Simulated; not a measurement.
# TaP2Cs4, PBE: a self-consistent calculation at fixed positions

Program: an electronic-structure code (development build), plane waves with its own PAW datasets. The cell is a known structure type with other elements put in, then strained and with its atoms displaced. It was generated, and needn't be a real material.

## Input

Lengths are in Å, energies in eV and positions fractional. Keys for the starting density, mixing and convergence are left out.

```yaml
crystal:
  lattice:
    - [6.310254, 0.044052, 0.17702]
    - [-3.116976, 5.457028, -0.075944]
    - [0.246483, -3.63041, 9.255842]
  atoms:
    - { symbol: Ta, position: [0.002121, 0.995794, 0.005629] }
    - { symbol: P, position: [0.082854, 0.185191, 0.268615] }
    - { symbol: P, position: [0.892977, 0.835933, 0.741881] }
    - { symbol: Cs, position: [0.378054, 0.806121, 0.176889] }
    - { symbol: Cs, position: [0.626783, 0.233791, 0.833677] }
    - { symbol: Cs, position: [0.206694, 0.422514, 0.629382] }
    - { symbol: Cs, position: [0.777601, 0.569771, 0.369699] }
kpoints:
  mp_grid: { grid: [4, 4, 2], shift: [0.5, 0.5, 0.5] }
magnetization:
  spin_polarized: false
scf:
  occupations: { method: fermi_dirac, width: 0.0248 }
  lower_state_search: "off"
hamiltonian:
  pseudopotentials: { kind: paw }
  xc: pbe
basis:
  ecutwfc: 420
```

## Result

- Free energy: -34125.9707 eV per cell, -4875.1387 eV per atom (its zero depends on the PAW datasets)
- Energy extrapolated to zero smearing: -34125.9581 eV per cell
- Valence electrons: 59
- k-points at the start of the run: 16
- Spin: not polarised

Electrons near each atom are the smooth valence density's integral over a sphere (radii in Å: Ta 1.40, P 1.39, Cs 1.40). The spheres may overlap, only waves up to 11 Å⁻¹ are summed, and the values aren't ionic charges.

| Atom | Electrons |
|---|---|
| Ta 1 | 10.91 |
| P 2 | 4.43 |
| P 3 | 4.39 |
| Cs 4 | 6.69 |
| Cs 5 | 6.69 |
| Cs 6 | 6.70 |
| Cs 7 | 6.69 |

Long-wave Fourier components of the smooth valence density, as its integral over the cell times exp(-iG·r), in electrons:

| h k l | d, Å | Re | Im |
|---|---|---|---|
| 0 0 1 | 9.253 | 7.98 | -0.66 |
| 1 0 0 | 5.445 | 10.9 | 0.63 |
| 0 1 -1 | 5.371 | 11.3 | 1.32 |
| 1 -1 0 | 5.283 | 9.70 | -0.46 |
| 1 -1 1 | 5.141 | 3.50 | -0.67 |
| 0 1 0 | 5.103 | 5.43 | -0.54 |
| 1 0 -1 | 5.021 | 6.73 | 0.20 |
| 0 0 2 | 4.626 | -4.39 | 0.20 |
| 1 0 1 | 4.422 | 0.67 | 0.14 |
| 0 1 -2 | 4.292 | 0.52 | 1.53 |
| 1 -1 -1 | 4.182 | 2.14 | -1.77 |
| 1 -1 2 | 3.977 | 20.2 | -0.73 |
| 0 1 1 | 3.908 | 20.2 | -0.70 |
| 1 0 -2 | 3.808 | 20.2 | 0.58 |

This state isn't known to be the ground state.
